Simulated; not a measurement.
# Ag3O2, B3LYP: a self-consistent calculation at fixed positions

Program: an electronic-structure code (development build), plane waves with its own PAW datasets. The cell is a known structure type with other elements put in, then strained and with its atoms displaced. It was generated, and needn't be a real material.

## Input

Lengths are in Å, energies in eV and positions fractional. Keys for the starting density, mixing and convergence are left out.

```yaml
crystal:
  lattice:
    - [-0.015261, 3.104178, 0.002561]
    - [4.692986, -0.02311, 0.063572]
    - [2.269798, 1.536321, -5.094366]
  atoms:
    - { symbol: Ag, position: [0.043868, 0.03796, 0.004693] }
    - { symbol: O, position: [0.297727, 0.902725, 0.258865] }
    - { symbol: O, position: [0.726325, 0.157987, 0.694486] }
    - { symbol: Ag, position: [0.389234, 0.357333, 0.299436] }
    - { symbol: Ag, position: [0.636246, 0.643134, 0.704223] }
kpoints:
  mp_grid: { grid: [4, 3, 2], shift: [0, 0, 0] }
magnetization:
  spin_polarized: false
scf:
  occupations: { method: fermi_dirac }
hamiltonian:
  pseudopotentials: { kind: paw }
  xc: b3lyp
basis:
  ecutwfc: 420
```

## Result

The hybrid ran on the mesh above. Its free energy and density were then corrected to a 6×4×4 mesh, by adding the change that a BLYP run showed between the two meshes.

- Free energy: -23943.9102 eV per cell, -4788.7820 eV per atom (its zero depends on the PAW datasets)
- Valence electrons: 69
- k-points at the start of the run: 14
- Spin: not polarised

Electrons near each atom are the smooth valence density's integral over a sphere (radii in Å: Ag 1.40, O 0.95). The spheres may overlap, only waves up to 11 Å⁻¹ are summed, and the values aren't ionic charges.

| Atom | Electrons |
|---|---|
| Ag 1 | 18.61 |
| O 2 | 5.71 |
| O 3 | 5.54 |
| Ag 4 | 17.91 |
| Ag 5 | 17.89 |

Long-wave Fourier components of the smooth valence density, as its integral over the cell times exp(-iG·r), in electrons:

| h k l | d, Å | Re | Im |
|---|---|---|---|
| 0 0 1 | 5.126 | 4.41 | -0.67 |
| 0 1 0 | 4.310 | 2.86 | -4.99 |
| 0 1 1 | 4.223 | 3.30 | -4.04 |
| 1 0 0 | 2.972 | -7.86 | -1.82 |
| 1 0 1 | 2.969 | -7.65 | -3.25 |
| 0 1 -1 | 2.799 | 27.2 | 0.10 |
| 0 1 2 | 2.727 | 26.0 | -4.76 |
| 1 -1 0 | 2.601 | 26.8 | -2.95 |
| 1 1 1 | 2.577 | 24.1 | -6.93 |
| 0 0 2 | 2.563 | -14.4 | -2.32 |
| 0 2 1 | 2.346 | 36.3 | -6.82 |
| 1 -1 1 | 2.332 | -0.45 | -0.47 |
| 1 1 0 | 2.318 | 10.4 | -5.79 |
| 1 -1 -1 | 2.307 | 11.3 | 0.02 |

This state isn't known to be the ground state.
